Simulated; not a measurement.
# V2Cu2Li2O8, PBE: a self-consistent calculation at fixed positions

Program: an electronic-structure code (development build), plane waves with its own PAW datasets. The cell is strained, with displaced atoms. It was generated, and needn't be a real material.

## Input

Lengths are in Å, energies in eV and positions fractional. Keys for the starting density, mixing and convergence are left out.

```yaml
crystal:
  lattice:
    - [0.072639, 5.969509, -0.016337]
    - [5.664033, 0.070664, -0.061834]
    - [2.916199, 3.032389, -4.465385]
  atoms:
    - { symbol: V, position: [0.626379, 0.360371, 0.231878] }
    - { symbol: V, position: [0.380826, 0.636723, 0.766366] }
    - { symbol: Cu, position: [0.012113, 0.019372, 0.975747] }
    - { symbol: Cu, position: [0.513751, 0.014533, 0.973487] }
    - { symbol: Li, position: [0.950147, 0.967278, 0.541506] }
    - { symbol: Li, position: [0.967276, 0.522272, 0.507919] }
    - { symbol: O, position: [0.291913, 0.280767, 0.427539] }
    - { symbol: O, position: [0.74722, 0.300978, 0.468991] }
    - { symbol: O, position: [0.714931, 0.739865, 0.544233] }
    - { symbol: O, position: [0.226262, 0.76498, 0.525341] }
    - { symbol: O, position: [0.240648, 0.194933, 0.039909] }
    - { symbol: O, position: [0.281948, 0.778997, 0.997413] }
    - { symbol: O, position: [0.747131, 0.244083, 0.991796] }
    - { symbol: O, position: [0.756623, 0.787922, 0.982407] }
kpoints:
  mp_grid: { grid: [4, 4, 4], shift: [0.0, 0.0, 0.5] }
magnetization:
  spin_polarized: false
scf:
  occupations: { method: fermi_dirac }
  lower_state_search: "off"
hamiltonian:
  pseudopotentials: { kind: paw }
  xc: pbe
basis:
  ecutwfc: 420
```

## Result

- Free energy: -24027.0122 eV per cell, -1716.2152 eV per atom (its zero depends on the PAW datasets)
- Energy extrapolated to zero smearing: -24026.9096 eV per cell
- Valence electrons: 118
- k-points at the start of the run: 32
- Spin: not polarised

Electrons near each atom are the smooth valence density's integral over a sphere (radii in Å: V 1.40, Cu 1.40, Li 1.40, O 0.95). The spheres may overlap, only waves up to 11 Å⁻¹ are summed, and the values aren't ionic charges.

| Atom | Electrons |
|---|---|
| V 1 | 13.99 |
| V 2 | 13.43 |
| Cu 3 | 18.69 |
| Cu 4 | 19.34 |
| Li 5 | 3.59 |
| Li 6 | 3.30 |
| O 7 | 5.67 |
| O 8 | 5.63 |
| O 9 | 5.74 |
| O 10 | 5.53 |
| O 11 | 5.60 |
| O 12 | 5.70 |
| O 13 | 5.75 |
| O 14 | 5.64 |

Long-wave Fourier components of the smooth valence density, as its integral over the cell times exp(-iG·r), in electrons:

| h k l | d, Å | Re | Im |
|---|---|---|---|
| 1 0 1 | 4.960 | 5.41 | -0.51 |
| 1 0 0 | 4.937 | -13.0 | 1.94 |
| 0 1 1 | 4.817 | 15.5 | 1.23 |
| 0 1 0 | 4.723 | 21.5 | -2.43 |
| 0 0 1 | 4.426 | 30.7 | 4.47 |
| 1 1 1 | 4.159 | 3.70 | -1.22 |
| 1 -1 0 | 4.058 | -1.11 | -2.61 |
| 1 1 2 | 3.061 | -15.2 | -2.28 |
| 1 -1 -1 | 3.009 | 16.8 | 3.71 |
| 1 1 0 | 3.002 | 16.7 | -2.03 |
| 2 0 1 | 2.984 | 9.51 | 3.00 |
| 1 -1 1 | 2.973 | -17.3 | 2.08 |
| 0 2 1 | 2.831 | 39.9 | -3.90 |
| 1 0 2 | 2.650 | 14.1 | 0.17 |

This state isn't known to be the ground state.
